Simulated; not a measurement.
# Cu4S8Pr4, a composed functional: a self-consistent calculation at fixed positions

Program: an electronic-structure code (development build), plane waves with its own PAW datasets. The cell is a known structure type with other elements put in, at an estimated volume. It was generated, and needn't be a real material.

## Input

Lengths are in Å, energies in eV and positions fractional. Keys for the starting density, mixing and convergence are left out.

```yaml
crystal:
  lattice:
    - [13.50760542, 0.0, 0.0]
    - [0.0, 4.01448045, 0.0]
    - [0.0, 0.0, 6.39088154]
  atoms:
    - { symbol: Cu, position: [0.4454, 0.25, 0.3923] }
    - { symbol: Cu, position: [0.0546, 0.75, 0.8923] }
    - { symbol: Cu, position: [0.9454, 0.25, 0.1077] }
    - { symbol: Cu, position: [0.5546, 0.75, 0.6077] }
    - { symbol: S, position: [0.2906, 0.25, 0.2261] }
    - { symbol: S, position: [0.2094, 0.75, 0.7261] }
    - { symbol: S, position: [0.7906, 0.25, 0.2739] }
    - { symbol: S, position: [0.7094, 0.75, 0.7739] }
    - { symbol: Pr, position: [0.13481, 0.25, 0.49404] }
    - { symbol: Pr, position: [0.36519, 0.75, 0.99404] }
    - { symbol: Pr, position: [0.63481, 0.25, 0.00596] }
    - { symbol: Pr, position: [0.86519, 0.75, 0.50596] }
    - { symbol: S, position: [0.4616, 0.25, 0.763] }
    - { symbol: S, position: [0.0384, 0.75, 0.263] }
    - { symbol: S, position: [0.9616, 0.25, 0.737] }
    - { symbol: S, position: [0.5384, 0.75, 0.237] }
kpoints:
  mp_grid: { grid: [2, 5, 3], shift: [0.0, 0.5, 0.0] }
magnetization:
  spin_polarized: false
scf:
  occupations: { method: fermi_dirac, width: 0.02 }
  lower_state_search: "off"
hamiltonian:
  pseudopotentials: { kind: paw }
  xc: { exchange: b88, correlation: pbe }
basis:
  ecutwfc: 420
```

## Result

- Free energy: -61638.6291 eV per cell, -3852.4143 eV per atom (its zero depends on the PAW datasets)
- Energy extrapolated to zero smearing: -61638.5697 eV per cell
- Valence electrons: 176
- k-points at the start of the run: 12
- Spin: not polarised

Electrons near each atom are the smooth valence density's integral over a sphere (radii in Å: Cu 1.40, S 1.32, Pr 1.40). The spheres may overlap, only waves up to 11 Å⁻¹ are summed, and the values aren't ionic charges.

| Atom | Electrons |
|---|---|
| Cu 1 | 18.43 |
| Cu 2 | 18.43 |
| Cu 3 | 18.43 |
| Cu 4 | 18.43 |
| S 5 | 5.48 |
| S 6 | 5.48 |
| S 7 | 5.48 |
| S 8 | 5.48 |
| Pr 9 | 10.50 |
| Pr 10 | 10.50 |
| Pr 11 | 10.50 |
| Pr 12 | 10.50 |
| S 13 | 5.45 |
| S 14 | 5.45 |
| S 15 | 5.45 |
| S 16 | 5.45 |

Long-wave Fourier components of the smooth valence density, as its integral over the cell times exp(-iG·r), in electrons:

| h k l | d, Å | Re | Im |
|---|---|---|---|
| 2 0 0 | 6.754 | 50.2 | 0.00 |
| 1 0 1 | 5.777 | 22.6 | 0.00 |
| 1 0 -1 | 5.777 | 22.6 | 0.00 |
| 2 0 1 | 4.642 | 25.8 | 0.00 |
| 2 0 -1 | 4.642 | -25.8 | 0.00 |
| 3 0 1 | 3.681 | 49.4 | 0.00 |
| 3 0 -1 | 3.681 | 49.4 | 0.00 |
| 2 1 0 | 3.451 | 25.0 | 0.00 |
| 2 -1 0 | 3.451 | -25.0 | 0.00 |
| 0 1 1 | 3.399 | -39.3 | 0.00 |
| 0 1 -1 | 3.399 | 39.3 | 0.00 |
| 4 0 0 | 3.377 | 0.54 | 0.00 |
| 1 1 1 | 3.297 | 32.7 | 0.00 |
| 1 1 -1 | 3.297 | 32.7 | 0.00 |

This state isn't known to be the ground state.
